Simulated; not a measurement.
# Ni2Tb2In4, r2SCAN: a self-consistent calculation at fixed positions

Program: an electronic-structure code (development build), plane waves with its own PAW datasets. The cell is a known structure type with other elements put in, then strained and with its atoms displaced. It was generated, and needn't be a real material.

## Input

Lengths are in Å, energies in eV and positions fractional. Keys for the starting density, mixing and convergence are left out.

```yaml
crystal:
  lattice:
    - [4.155209, -0.079714, 0.010943]
    - [2.173848, -5.180768, 0.008249]
    - [-0.018512, 0.003892, -7.088465]
  atoms:
    - { symbol: Ni, position: [0.819449, 0.426004, 0.765366] }
    - { symbol: Ni, position: [0.289651, 0.562207, 0.223039] }
    - { symbol: Tb, position: [0.056767, 0.951213, 0.802609] }
    - { symbol: Tb, position: [0.839017, 0.147028, 0.244549] }
    - { symbol: In, position: [0.428867, 0.273468, 0.95093] }
    - { symbol: In, position: [0.618337, 0.752303, 0.457025] }
    - { symbol: In, position: [0.577142, 0.714474, 0.038729] }
    - { symbol: In, position: [0.392919, 0.234553, 0.562641] }
kpoints:
  mp_grid: { grid: [5, 4, 3], shift: [0.5, 0.0, 0.5] }
magnetization:
  spin_polarized: false
scf:
  occupations: { method: gaussian, width: 0.1345 }
hamiltonian:
  pseudopotentials: { kind: paw }
  xc: r2scan
basis:
  ecutwfc: 500
```

## Result

- Free energy: -54039.0271 eV per cell, -6754.8784 eV per atom (its zero depends on the PAW datasets)
- Energy extrapolated to zero smearing: -54038.9874 eV per cell
- Valence electrons: 126
- k-points at the start of the run: 31
- Spin: not polarised

Electrons near each atom are the smooth valence density's integral over a sphere (radii in Å: Ni 1.38, Tb 1.40, In 1.40). The spheres may overlap, only waves up to 11 Å⁻¹ are summed, and the values aren't ionic charges.

| Atom | Electrons |
|---|---|
| Ni 1 | 17.94 |
| Ni 2 | 18.07 |
| Tb 3 | 17.14 |
| Tb 4 | 17.07 |
| In 5 | 12.05 |
| In 6 | 11.64 |
| In 7 | 12.02 |
| In 8 | 11.79 |

Long-wave Fourier components of the smooth valence density, as its integral over the cell times exp(-iG·r), in electrons:

| h k l | d, Å | Re | Im |
|---|---|---|---|
| 0 0 1 | 7.088 | 11.1 | 1.35 |
| 0 1 0 | 5.138 | -8.08 | -8.98 |
| 0 1 -1 | 4.162 | -12.0 | -4.09 |
| 0 1 1 | 4.158 | 5.24 | 5.99 |
| 1 1 0 | 3.902 | 19.2 | -2.63 |
| 1 0 0 | 3.801 | -7.46 | 6.65 |
| 0 0 2 | 3.544 | -23.3 | 4.35 |
| 1 1 -1 | 3.426 | -6.73 | 10.2 |
| 1 1 1 | 3.411 | 31.9 | -9.26 |
| 1 0 -1 | 3.356 | 8.14 | -15.2 |
| 1 0 1 | 3.343 | -4.86 | 10.3 |
| 0 1 -2 | 2.919 | 7.85 | 1.24 |
| 0 1 2 | 2.916 | 5.26 | 16.7 |
| 1 2 0 | 2.693 | 23.0 | 0.79 |

This state isn't known to be the ground state.
